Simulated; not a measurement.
# Gd2N2, PBE: a self-consistent calculation at fixed positions

Program: an electronic-structure code (development build), plane waves with its own PAW datasets. The cell is disordered. It was generated, and needn't be a real material.

## Input

Lengths are in Å, energies in eV and positions fractional. Keys for the starting density, mixing and convergence are left out.

```yaml
crystal:
  lattice:
    - [3.860633, 0.105756, 1.092134]
    - [0.311938, 4.290893, 0.110683]
    - [-0.21294, -0.402236, 3.980565]
  atoms:
    - { symbol: Gd, position: [0.667005, 0.867657, 0.694242] }
    - { symbol: Gd, position: [0.908251, 0.326865, 0.15239] }
    - { symbol: "N", position: [0.37874, 0.022914, 0.275688] }
    - { symbol: "N", position: [0.361318, 0.631147, 0.155874] }
kpoints:
  mp_grid: { grid: [5, 4, 5], shift: [0.5, 0.5, 0.5] }
magnetization:
  spin_polarized: false
scf:
  occupations: { method: fermi_dirac }
  lower_state_search: "off"
hamiltonian:
  pseudopotentials: { kind: paw }
  xc: pbe
basis:
  ecutwfc: 420
```

## Result

- Free energy: -19419.4923 eV per cell, -4854.8731 eV per atom (its zero depends on the PAW datasets)
- Energy extrapolated to zero smearing: -19418.8376 eV per cell
- Valence electrons: 46
- k-points at the start of the run: 50
- Spin: not polarised

Electrons near each atom are the smooth valence density's integral over a sphere (radii in Å: Gd 1.40, N 1.02). The spheres may overlap, only waves up to 11 Å⁻¹ are summed, and the values aren't ionic charges.

| Atom | Electrons |
|---|---|
| Gd 1 | 16.13 |
| Gd 2 | 16.11 |
| N 3 | 4.77 |
| N 4 | 4.71 |

Long-wave Fourier components of the smooth valence density, as its integral over the cell times exp(-iG·r), in electrons:

| h k l | d, Å | Re | Im |
|---|---|---|---|
| 0 1 0 | 4.258 | 4.02 | 0.39 |
| 0 0 1 | 3.890 | 4.51 | -5.76 |
| 1 0 0 | 3.888 | -1.21 | 12.2 |
| 1 0 1 | 3.127 | -2.41 | -9.19 |
| 1 1 0 | 3.066 | -8.91 | -10.1 |
| 0 1 -1 | 3.033 | 6.41 | -16.0 |
| 0 1 1 | 2.734 | -19.0 | 2.51 |
| 1 -1 0 | 2.710 | -7.69 | 14.5 |
| 1 1 1 | 2.540 | -5.04 | -14.4 |
| 1 -1 1 | 2.502 | -9.62 | 12.3 |
| 1 0 -1 | 2.483 | 12.0 | 5.98 |
| 1 1 -1 | 2.295 | 14.3 | 3.05 |
| 0 2 0 | 2.129 | -2.58 | 10.0 |
| 1 -1 -1 | 2.021 | -0.75 | -7.05 |

This state isn't known to be the ground state.
